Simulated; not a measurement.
# OsZnBa2O6, PBEsol +U: a self-consistent calculation at fixed positions

Program: an electronic-structure code (development build), plane waves with its own PAW datasets. The cell is a known structure type with other elements put in, at an estimated volume. It was generated, and needn't be a real material.

## Input

Lengths are in Å, energies in eV and positions fractional. Keys for the starting density, mixing and convergence are left out.

```yaml
crystal:
  lattice:
    - [0.0, 4.0262287, 4.0262287]
    - [4.0262287, 0.0, 4.0262287]
    - [4.0262287, 4.0262287, 0.0]
  atoms:
    - { symbol: Os, position: [0.0, 0.0, 0.0], spin: 2.0 }
    - { symbol: Zn, position: [0.5, 0.5, 0.5] }
    - { symbol: Ba, position: [0.25, 0.25, 0.25] }
    - { symbol: Ba, position: [0.75, 0.75, 0.75] }
    - { symbol: O, position: [0.763273668, 0.236726332, 0.236726332] }
    - { symbol: O, position: [0.236726332, 0.763273668, 0.763273668] }
    - { symbol: O, position: [0.236726332, 0.763273668, 0.236726332] }
    - { symbol: O, position: [0.763273668, 0.236726332, 0.763273668] }
    - { symbol: O, position: [0.236726332, 0.236726332, 0.763273668] }
    - { symbol: O, position: [0.763273668, 0.763273668, 0.236726332] }
kpoints:
  mp_grid: { grid: [4, 4, 4], shift: [0.0, 0.0, 0.0] }
magnetization:
  spin_polarized: true
scf:
  occupations: { method: gaussian, width: 0.0203 }
hamiltonian:
  pseudopotentials: { kind: paw }
  xc: pbesol
  hubbard:
    projectors: all-electron-ortho-atomic
    sites: [{ species: Os, l: d, u_eff: 3.91 }]
basis:
  ecutwfc: 420
```

## Result

- Free energy: -29622.7844 eV per cell, -2962.2784 eV per atom (its zero depends on the PAW datasets)
- Energy extrapolated to zero smearing: -29622.7843 eV per cell
- Valence electrons: 84
- k-points at the start of the run: 36 (the crystal's symmetry wasn't imposed)
- Spin: collinear
- Total spin moment of the cell: about 2.0 μB

Electrons near each atom are the smooth valence density's integral over a sphere (radii in Å: Os 1.40, Zn 1.40, Ba 1.40, O 0.95). The spheres may overlap, only waves up to 11 Å⁻¹ are summed, and the values aren't ionic charges. The spin moments are the program's own, from other spheres that don't overlap.

| Atom | Electrons | Spin moment, μB |
|---|---|---|
| Os 1 | 15.98 | 0.87 |
| Zn 2 | 11.43 | 0.00 |
| Ba 3 | 7.39 | 0.01 |
| Ba 4 | 7.39 | 0.01 |
| O 5 | 5.71 | 0.07 |
| O 6 | 5.71 | 0.07 |
| O 7 | 5.71 | 0.07 |
| O 8 | 5.71 | 0.07 |
| O 9 | 5.71 | 0.07 |
| O 10 | 5.71 | 0.07 |

Eigenvalues of the Hubbard occupation matrices (spin up; spin down):

- Os 1 5d: 0.47 0.47 0.63 0.97 0.97; 0.42 0.42 0.45 0.45 0.47

Long-wave Fourier components of the smooth valence density, as its integral over the cell times exp(-iG·r), in electrons:

| h k l | d, Å | Re | Im |
|---|---|---|---|
| 0 0 1 | 4.649 | 4.75 | 0.00 |
| 0 1 0 | 4.649 | 4.75 | 0.00 |
| 1 0 0 | 4.649 | 4.75 | 0.00 |
| 1 1 1 | 4.649 | 4.75 | 0.00 |
| 0 1 1 | 4.026 | 20.5 | 0.00 |
| 1 0 1 | 4.026 | 20.5 | 0.00 |
| 1 1 0 | 4.026 | 20.5 | 0.00 |
| 0 1 -1 | 2.847 | 14.3 | 0.00 |
| 1 0 -1 | 2.847 | 14.3 | 0.00 |
| 1 1 2 | 2.847 | 14.3 | 0.00 |
| 1 2 1 | 2.847 | 14.2 | 0.00 |
| 1 -1 0 | 2.847 | 14.2 | 0.00 |
| 2 1 1 | 2.847 | 14.2 | 0.00 |
| 0 1 2 | 2.428 | -1.10 | 0.00 |

This state isn't known to be the ground state.
